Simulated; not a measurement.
# O4Ba2Zr, r2SCAN: a self-consistent calculation at fixed positions

Program: an electronic-structure code (development build), plane waves with its own PAW datasets. The cell matches entry 1534861 of the Crystallography Open Database, at 1.030 times its volume per atom.

## Input

Lengths are in Å, energies in eV and positions fractional. Keys for the starting density, mixing and convergence are left out.

```yaml
crystal:
  lattice:
    - [0.0, 4.246608, 0.0]
    - [4.246608, 0.0, 0.0]
    - [2.123304, 2.123304, -6.861537]
  atoms:
    - { symbol: O, position: [0.172, 0.172, 0.656] }
    - { symbol: O, position: [0.828, 0.828, 0.344] }
    - { symbol: Ba, position: [0.3524, 0.3524, 0.2952] }
    - { symbol: Ba, position: [0.6476, 0.6476, 0.7048] }
    - { symbol: Zr, position: [0.0, 0.0, 0.0] }
    - { symbol: O, position: [0.5, 0.0, 0.0] }
    - { symbol: O, position: [0.0, 0.5, 0.0] }
kpoints:
  mp_grid: { grid: [5, 5, 3], shift: [0.0, 0.0, 0.5] }
magnetization:
  spin_polarized: false
scf:
  occupations: { method: fermi_dirac }
  lower_state_search: "off"
hamiltonian:
  pseudopotentials: { kind: paw }
  xc: r2scan
total_charge: -1
basis:
  ecutwfc: 500
```

## Result

- Free energy: -18398.7524 eV per cell, -2628.3932 eV per atom (its zero depends on the PAW datasets)
- Energy extrapolated to zero smearing: -18398.7015 eV per cell
- Valence electrons: 57
- k-points at the start of the run: 24
- Spin: not polarised

Electrons near each atom are the smooth valence density's integral over a sphere (radii in Å: O 0.95, Ba 1.40, Zr 1.40). The spheres may overlap, only waves up to 11 Å⁻¹ are summed, and the values aren't ionic charges.

| Atom | Electrons |
|---|---|
| O 1 | 5.64 |
| O 2 | 5.64 |
| Ba 3 | 7.47 |
| Ba 4 | 7.47 |
| Zr 5 | 10.33 |
| O 6 | 5.76 |
| O 7 | 5.76 |

Long-wave Fourier components of the smooth valence density, as its integral over the cell times exp(-iG·r), in electrons:

| h k l | d, Å | Re | Im |
|---|---|---|---|
| 0 0 1 | 6.862 | 10.8 | 0.00 |
| 0 1 0 | 4.057 | 6.41 | 0.00 |
| 0 1 1 | 4.057 | 6.41 | 0.00 |
| 1 0 0 | 4.057 | 6.41 | 0.00 |
| 1 0 1 | 4.057 | 6.41 | 0.00 |
| 0 0 2 | 3.431 | 5.61 | 0.00 |
| 0 1 2 | 3.112 | 3.63 | 0.00 |
| 0 1 -1 | 3.112 | 3.63 | 0.00 |
| 1 0 2 | 3.112 | 3.63 | 0.00 |
| 1 0 -1 | 3.112 | 3.63 | 0.00 |
| 1 1 1 | 3.003 | 12.9 | 0.00 |
| 1 -1 0 | 3.003 | 12.9 | 0.00 |
| 1 1 0 | 2.751 | -9.73 | 0.00 |
| 1 1 2 | 2.751 | -9.73 | 0.00 |

This state isn't known to be the ground state.
